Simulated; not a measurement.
# PdIBr6Cs2, r2SCAN with spin-orbit coupling: a self-consistent calculation at fixed positions

Program: an electronic-structure code (development build), plane waves with its own PAW datasets. The cell is a known structure type with other elements put in, at an estimated volume. It was generated, and needn't be a real material.

## Input

Lengths are in Å, energies in eV and positions fractional. Keys for the starting density, mixing and convergence are left out.

```yaml
crystal:
  lattice:
    - [0.0, 7.824859, 0.0]
    - [7.824859, 0.0, 0.0]
    - [3.912429, 3.912429, -5.724402]
  atoms:
    - { symbol: Pd, position: [0.0, 0.0, 0.0] }
    - { symbol: I, position: [0.5, 0.5, 0.0] }
    - { symbol: Br, position: [0.288, 0.288, 0.424] }
    - { symbol: Br, position: [0.712, 0.712, 0.576] }
    - { symbol: Cs, position: [0.75, 0.25, 0.5] }
    - { symbol: Cs, position: [0.25, 0.75, 0.5] }
    - { symbol: Br, position: [0.218, 0.218, 0.0] }
    - { symbol: Br, position: [0.218, 0.782, 0.0] }
    - { symbol: Br, position: [0.782, 0.782, 0.0] }
    - { symbol: Br, position: [0.782, 0.218, 0.0] }
kpoints:
  mp_grid: { grid: [3, 3, 3], shift: [0.0, 0.0, 0.5] }
magnetization:
  noncollinear: true
  spin_orbit: true
scf:
  occupations: { method: fermi_dirac }
hamiltonian:
  pseudopotentials: { kind: paw_fr }
  xc: r2scan
basis:
  ecutwfc: 500
```

## Result

- Free energy: -42586.0841 eV per cell, -4258.6084 eV per atom (its zero depends on the PAW datasets)
- Energy extrapolated to zero smearing: -42586.0128 eV per cell
- Valence electrons: 95
- k-points at the start of the run: 6
- Spin: spinor wavefunctions, with every site's spin moment under 0.01 μB

Electrons near each atom are the smooth valence density's integral over a sphere (radii in Å: Pd 1.40, I 1.40, Br 1.40, Cs 1.40). The spheres may overlap, only waves up to 11 Å⁻¹ are summed, and the values aren't ionic charges.

| Atom | Electrons |
|---|---|
| Pd 1 | 17.41 |
| I 2 | 15.15 |
| Br 3 | 6.18 |
| Br 4 | 6.18 |
| Cs 5 | 6.66 |
| Cs 6 | 6.66 |
| Br 7 | 6.14 |
| Br 8 | 6.14 |
| Br 9 | 6.14 |
| Br 10 | 6.14 |

Long-wave Fourier components of the smooth valence density, as its integral over the cell times exp(-iG·r), in electrons:

| h k l | d, Å | Re | Im |
|---|---|---|---|
| 1 0 0 | 6.460 | 3.33 | 0.00 |
| 0 1 0 | 6.460 | 3.33 | 0.00 |
| 0 1 1 | 6.460 | 3.33 | 0.00 |
| 1 0 1 | 6.460 | 3.33 | 0.00 |
| 0 0 1 | 5.724 | 29.8 | 0.00 |
| 1 1 1 | 5.533 | 29.0 | 0.00 |
| 1 -1 0 | 5.533 | 29.0 | 0.00 |
| 1 1 0 | 3.978 | 28.3 | 0.00 |
| 1 -1 1 | 3.978 | 28.3 | 0.00 |
| 1 -1 -1 | 3.978 | 28.3 | 0.00 |
| 1 1 2 | 3.978 | 28.3 | 0.00 |
| 0 2 1 | 3.912 | 27.6 | 0.00 |
| 2 0 1 | 3.912 | 27.6 | 0.00 |
| 0 1 -1 | 3.430 | 9.07 | 0.00 |

This state isn't known to be the ground state.
